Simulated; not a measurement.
# Tb3CeAl2, PBE: a self-consistent calculation at fixed positions

Program: an electronic-structure code (development build), plane waves with its own PAW datasets. The cell is a known structure type with other elements put in, then strained and with its atoms displaced. It was generated, and needn't be a real material.

## Input

Lengths are in Å, energies in eV and positions fractional. Keys for the starting density, mixing and convergence are left out.

```yaml
crystal:
  lattice:
    - [6.30204, 0.035665, 0.105647]
    - [-3.120133, 5.435292, -0.048341]
    - [0.074754, 0.003662, 4.48312]
  atoms:
    - { symbol: Tb, position: [0.49683, 0.007979, 0.473895] }
    - { symbol: Tb, position: [0.514813, 0.492354, 0.468027] }
    - { symbol: Tb, position: [0.006773, 0.444909, 0.498114] }
    - { symbol: Ce, position: [0.008607, 0.98883, 0.982012] }
    - { symbol: Al, position: [0.343929, 0.686074, 0.067353] }
    - { symbol: Al, position: [0.650504, 0.311115, 0.031406] }
kpoints:
  mp_grid: { grid: [4, 4, 4], shift: [0.5, 0.5, 0.0] }
magnetization:
  spin_polarized: false
scf:
  occupations: { method: fermi_dirac }
  lower_state_search: "off"
hamiltonian:
  pseudopotentials: { kind: paw }
  xc: pbe
basis:
  ecutwfc: 420
```

## Result

- Free energy: -37465.4294 eV per cell, -6244.2382 eV per atom (its zero depends on the PAW datasets)
- Energy extrapolated to zero smearing: -37464.3036 eV per cell
- Valence electrons: 75
- k-points at the start of the run: 32
- Spin: not polarised

Electrons near each atom are the smooth valence density's integral over a sphere (radii in Å: Tb 1.40, Ce 1.40, Al 1.40). The spheres may overlap, only waves up to 11 Å⁻¹ are summed, and the values aren't ionic charges.

| Atom | Electrons |
|---|---|
| Tb 1 | 17.22 |
| Tb 2 | 17.16 |
| Tb 3 | 17.09 |
| Ce 4 | 9.24 |
| Al 5 | 2.28 |
| Al 6 | 2.31 |

Long-wave Fourier components of the smooth valence density, as its integral over the cell times exp(-iG·r), in electrons:

| h k l | d, Å | Re | Im |
|---|---|---|---|
| 1 0 0 | 5.481 | -9.52 | -0.03 |
| 0 1 0 | 5.453 | -7.83 | -6.42 |
| 1 -1 0 | 5.428 | -8.39 | 1.57 |
| 0 0 1 | 4.481 | -33.6 | -5.84 |
| 1 0 1 | 3.521 | 17.3 | 4.97 |
| 1 -1 1 | 3.505 | 16.7 | -2.31 |
| 0 1 1 | 3.464 | 16.9 | 7.44 |
| 0 1 -1 | 3.460 | 17.1 | 4.47 |
| 1 0 -1 | 3.420 | 16.9 | -6.09 |
| 1 -1 -1 | 3.409 | 16.8 | -3.59 |
| 1 1 0 | 3.164 | -5.19 | -3.62 |
| 2 -1 0 | 3.150 | -4.43 | 8.06 |
| 1 -2 0 | 3.133 | -8.63 | -8.19 |
| 2 0 0 | 2.741 | 35.8 | -2.94 |

This state isn't known to be the ground state.
